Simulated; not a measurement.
# Ca4B6Ag2, r2SCAN: a self-consistent calculation at fixed positions

Program: an electronic-structure code (development build), plane waves with its own PAW datasets. The cell is a known structure type with other elements put in, then strained and with its atoms displaced. It was generated, and needn't be a real material.

## Input

Lengths are in Å, energies in eV and positions fractional. Keys for the starting density, mixing and convergence are left out.

```yaml
crystal:
  lattice:
    - [-3.715352, 6.466841, -0.115377]
    - [3.79359, -0.024112, 3.793892]
    - [3.860182, 6.550523, -0.104175]
  atoms:
    - { symbol: Ca, position: [0.251463, 0.514456, 0.728266] }
    - { symbol: Ca, position: [0.724104, 0.485786, 0.281848] }
    - { symbol: Ca, position: [0.246739, 0.461656, 0.260588] }
    - { symbol: Ca, position: [0.788875, 0.542815, 0.750401] }
    - { symbol: B, position: [0.814439, 0.005354, 0.337468] }
    - { symbol: B, position: [0.177381, 0.997152, 0.67386] }
    - { symbol: B, position: [0.668928, 0.024652, 0.181284] }
    - { symbol: B, position: [0.33118, 0.006259, 0.812951] }
    - { symbol: B, position: [0.145896, 0.966387, 0.154118] }
    - { symbol: B, position: [0.856777, 0.00525, 0.839208] }
    - { symbol: Ag, position: [0.691249, 0.015245, 0.646329] }
    - { symbol: Ag, position: [0.31263, 0.971056, 0.338671] }
kpoints:
  mp_grid: { grid: [4, 5, 4], shift: [0.5, 0.5, 0.5] }
magnetization:
  spin_polarized: false
scf:
  occupations: { method: fermi_dirac, width: 0.045 }
  lower_state_search: "off"
hamiltonian:
  pseudopotentials: { kind: paw }
  xc: r2scan
basis:
  ecutwfc: 500
```

## Result

- Free energy: -23429.3312 eV per cell, -1952.4443 eV per atom (its zero depends on the PAW datasets)
- Energy extrapolated to zero smearing: -23429.3138 eV per cell
- Valence electrons: 96
- k-points at the start of the run: 40
- Spin: not polarised

Electrons near each atom are the smooth valence density's integral over a sphere (radii in Å: Ca 1.40, B 1.15, Ag 1.40). The spheres may overlap, only waves up to 11 Å⁻¹ are summed, and the values aren't ionic charges.

| Atom | Electrons |
|---|---|
| Ca 1 | 8.59 |
| Ca 2 | 8.60 |
| Ca 3 | 8.56 |
| Ca 4 | 8.62 |
| B 5 | 2.62 |
| B 6 | 2.67 |
| B 7 | 2.59 |
| B 8 | 2.56 |
| B 9 | 2.43 |
| B 10 | 2.47 |
| Ag 11 | 18.50 |
| Ag 12 | 18.55 |

Long-wave Fourier components of the smooth valence density, as its integral over the cell times exp(-iG·r), in electrons:

| h k l | d, Å | Re | Im |
|---|---|---|---|
| 1 0 1 | 6.505 | -14.3 | 2.61 |
| 0 0 1 | 5.016 | -19.4 | -0.56 |
| 1 -1 0 | 4.975 | -12.5 | 0.26 |
| 0 1 1 | 4.945 | -14.4 | -0.85 |
| 1 0 0 | 4.877 | -8.74 | -0.13 |
| 1 -1 -1 | 3.787 | 24.9 | -1.71 |
| 0 1 0 | 3.787 | 13.8 | 1.38 |
| 1 0 2 | 3.436 | 20.2 | 2.54 |
| 2 -1 1 | 3.387 | 22.7 | -0.64 |
| 1 1 2 | 3.358 | 29.5 | 2.24 |
| 1 -1 1 | 3.322 | -9.47 | -1.68 |
| 0 1 2 | 3.305 | 6.20 | -3.42 |
| 2 0 1 | 3.304 | 20.6 | 1.30 |
| 2 0 2 | 3.252 | 8.61 | -3.10 |

This state isn't known to be the ground state.
